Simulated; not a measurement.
# HoSe, PBE with spin-orbit coupling: a self-consistent calculation at fixed positions

Program: an electronic-structure code (development build), plane waves with its own PAW datasets. The cell is a known structure type with other elements put in, at an estimated volume. It was generated, and needn't be a real material.

## Input

Lengths are in Å, energies in eV and positions fractional. Keys for the starting density, mixing and convergence are left out.

```yaml
crystal:
  lattice:
    - [0.0, 2.802984, 2.802984]
    - [2.802984, 0.0, 2.802984]
    - [2.802984, 2.802984, 0.0]
  atoms:
    - { symbol: Ho, position: [0.0, 0.0, 0.0], spin: 4, spin_axis: [0.0, 0.70711, 0.70711] }
    - { symbol: Se, position: [0.5, 0.5, 0.5] }
kpoints:
  mp_grid: { grid: [6, 6, 6], shift: [0.0, 0.0, 0.0] }
magnetization:
  noncollinear: true
  spin_orbit: true
scf:
  occupations: { method: fermi_dirac, width: 0.0332 }
hamiltonian:
  pseudopotentials: { kind: paw_fr }
  xc: pbe
basis:
  ecutwfc: 420
```

## Result

- Free energy: -16805.3402 eV per cell, -8402.6701 eV per atom (its zero depends on the PAW datasets)
- Energy extrapolated to zero smearing: -16805.3335 eV per cell
- Valence electrons: 37
- k-points at the start of the run: 46
- Spin: spinor wavefunctions
- Total spin moment of the cell: about (0.0, 2.2, 2.2) μB

Electrons near each atom are the smooth valence density's integral over a sphere (radii in Å: Ho 1.40, Se 1.40). The spheres may overlap, only waves up to 11 Å⁻¹ are summed, and the values aren't ionic charges. The spin moments are the program's own, under a smooth weight round each atom that overlaps its neighbours', so an atom can show some of a neighbour's spin and they needn't add up to the total.

| Atom | Electrons | Spin moment (x, y, z), μB |
|---|---|---|
| Ho 1 | 19.05 | 0.00, 2.17, 2.17 |
| Se 2 | 15.30 | 0.00, 0.00, 0.00 |

Long-wave Fourier components of the smooth valence density, as its integral over the cell times exp(-iG·r), in electrons:

| h k l | d, Å | Re | Im |
|---|---|---|---|
| 1 1 1 | 3.237 | 2.79 | 0.00 |
| 0 0 1 | 3.237 | 2.79 | 0.00 |
| 0 1 0 | 3.237 | 2.79 | 0.00 |
| 1 0 0 | 3.237 | 2.79 | 0.00 |
| 0 1 1 | 2.803 | 23.4 | 0.00 |
| 1 0 1 | 2.803 | 23.4 | 0.00 |
| 1 1 0 | 2.803 | 23.4 | 0.00 |
| 1 1 2 | 1.982 | 17.0 | 0.00 |
| 1 -1 0 | 1.982 | 17.0 | 0.00 |
| 0 1 -1 | 1.982 | 17.0 | 0.00 |
| 1 0 -1 | 1.982 | 17.0 | 0.00 |
| 1 2 1 | 1.982 | 17.0 | 0.00 |
| 2 1 1 | 1.982 | 17.0 | 0.00 |
| 1 -1 1 | 1.690 | 1.02 | 0.00 |

A later search on this cell and these settings reached a state 6.2 meV per atom lower, so the state above isn't the ground state. An open f shell has many self-consistent states, and a run often ends in a higher one.
